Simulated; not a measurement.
# F24Pd4Zn4, r2SCAN: a self-consistent calculation at fixed positions

Program: an electronic-structure code (development build), plane waves with its own PAW datasets. The cell is a slab in vacuum. It was generated, and needn't be a real material.

## Input

Lengths are in Å, energies in eV and positions fractional. Keys for the starting density, mixing and convergence are left out.

```yaml
crystal:
  lattice:
    - [4.884059, 0.0, 0.0]
    - [-0.05146, -5.35228, 0.0]
    - [0.0, 0.0, 30.08328808]
  atoms:
    - { symbol: F, position: [0.518096, 0.677976, 0.28261597] }
    - { symbol: F, position: [0.979947, 0.257587, 0.41411535] }
    - { symbol: F, position: [0.567447, 0.80393, 0.52859443] }
    - { symbol: F, position: [0.077153, 0.380759, 0.64587529] }
    - { symbol: F, position: [0.961659, 0.535274, 0.33790242] }
    - { symbol: F, position: [0.459242, 0.149574, 0.45249887] }
    - { symbol: F, position: [0.028347, 0.698911, 0.57369354] }
    - { symbol: F, position: [0.455573, 0.271105, 0.68797064] }
    - { symbol: F, position: [0.481427, 0.397507, 0.36870984] }
    - { symbol: F, position: [0.98888, 0.997518, 0.48871322] }
    - { symbol: F, position: [0.510078, 0.533973, 0.6089986] }
    - { symbol: F, position: [0.039186, 0.153159, 0.7174511] }
    - { symbol: F, position: [0.271087, 0.155308, 0.2825489] }
    - { symbol: F, position: [0.816584, 0.694439, 0.40539751] }
    - { symbol: F, position: [0.355065, 0.292174, 0.52216313] }
    - { symbol: F, position: [0.796813, 0.916934, 0.6350622] }
    - { symbol: F, position: [0.357898, 0.843082, 0.36633869] }
    - { symbol: F, position: [0.861503, 0.377561, 0.48143285] }
    - { symbol: F, position: [0.352467, 0.992662, 0.6066244] }
    - { symbol: F, position: [0.823316, 0.618642, 0.71633374] }
    - { symbol: F, position: [0.839405, 0.994081, 0.32819145] }
    - { symbol: F, position: [0.387282, 0.594861, 0.44773675] }
    - { symbol: F, position: [0.821826, 0.12594, 0.56841923] }
    - { symbol: F, position: [0.340786, 0.693585, 0.68837383] }
    - { symbol: Pd, position: [0.634741, 0.651116, 0.3445639] }
    - { symbol: Pd, position: [0.17218, 0.262309, 0.47375691] }
    - { symbol: Pd, position: [0.674064, 0.85292, 0.5886872] }
    - { symbol: Pd, position: [0.142719, 0.402408, 0.70153215] }
    - { symbol: Zn, position: [0.164264, 0.208982, 0.34759205] }
    - { symbol: Zn, position: [0.670123, 0.783997, 0.46745213] }
    - { symbol: Zn, position: [0.160367, 0.363741, 0.58148533] }
    - { symbol: Zn, position: [0.653567, 0.89032, 0.69924027] }
kpoints:
  mp_grid: { grid: [4, 4, 1], shift: [0.0, 0.0, 0.0] }
magnetization:
  spin_polarized: false
scf:
  occupations: { method: gaussian, width: 0.0309 }
  lower_state_search: "off"
hamiltonian:
  pseudopotentials: { kind: paw }
  xc: r2scan
efield:
  axis: 3
  dipole_correction: true
basis:
  ecutwfc: 500
```

## Result

- Free energy: -60647.5517 eV per cell, -1895.2360 eV per atom (its zero depends on the PAW datasets)
- Energy extrapolated to zero smearing: -60647.5394 eV per cell
- Valence electrons: 288
- k-points at the start of the run: 10
- Spin: not polarised

Electrons near each atom are the smooth valence density's integral over a sphere (radii in Å: F 0.96, Pd 1.40, Zn 1.40). The spheres may overlap, only waves up to 11 Å⁻¹ are summed, and the values aren't ionic charges.

| Atom | Electrons |
|---|---|
| F 1 | 6.54 |
| F 2 | 6.68 |
| F 3 | 6.80 |
| F 4 | 6.92 |
| F 5 | 6.85 |
| F 6 | 6.95 |
| F 7 | 6.74 |
| F 8 | 6.84 |
| F 9 | 6.88 |
| F 10 | 6.87 |
| F 11 | 6.73 |
| F 12 | 7.28 |
| F 13 | 6.51 |
| F 14 | 6.69 |
| F 15 | 6.88 |
| F 16 | 7.16 |
| F 17 | 6.75 |
| F 18 | 6.95 |
| F 19 | 6.75 |
| F 20 | 6.82 |
| F 21 | 6.66 |
| F 22 | 6.73 |
| F 23 | 6.85 |
| F 24 | 6.84 |
| Pd 25 | 18.75 |
| Pd 26 | 20.16 |
| Pd 27 | 19.86 |
| Pd 28 | 20.52 |
| Zn 29 | 11.31 |
| Zn 30 | 11.70 |
| Zn 31 | 11.36 |
| Zn 32 | 11.73 |

Long-wave Fourier components of the smooth valence density, as its integral over the cell times exp(-iG·r), in electrons:

| h k l | d, Å | Re | Im |
|---|---|---|---|
| 0 0 1 | 30.083 | -193 | 18.8 |
| 0 0 2 | 15.042 | 16.1 | -8.29 |
| 0 0 3 | 10.028 | 64.0 | -13.4 |
| 0 0 4 | 7.521 | -16.0 | 8.97 |
| 0 0 5 | 6.017 | -40.7 | 15.4 |
| 0 1 0 | 5.352 | -10.4 | -2.60 |
| 0 1 1 | 5.269 | 5.91 | 5.36 |
| 0 1 -1 | 5.269 | -1.00 | 2.27 |
| 0 1 2 | 5.043 | 14.2 | -18.9 |
| 0 1 -2 | 5.043 | 9.30 | 2.23 |
| 0 0 6 | 5.014 | 22.4 | -12.3 |
| 1 0 0 | 4.884 | -3.87 | -1.11 |
| 1 0 1 | 4.821 | 5.64 | 9.78 |
| 1 0 -1 | 4.821 | 0.57 | -13.9 |

This state isn't known to be the ground state.
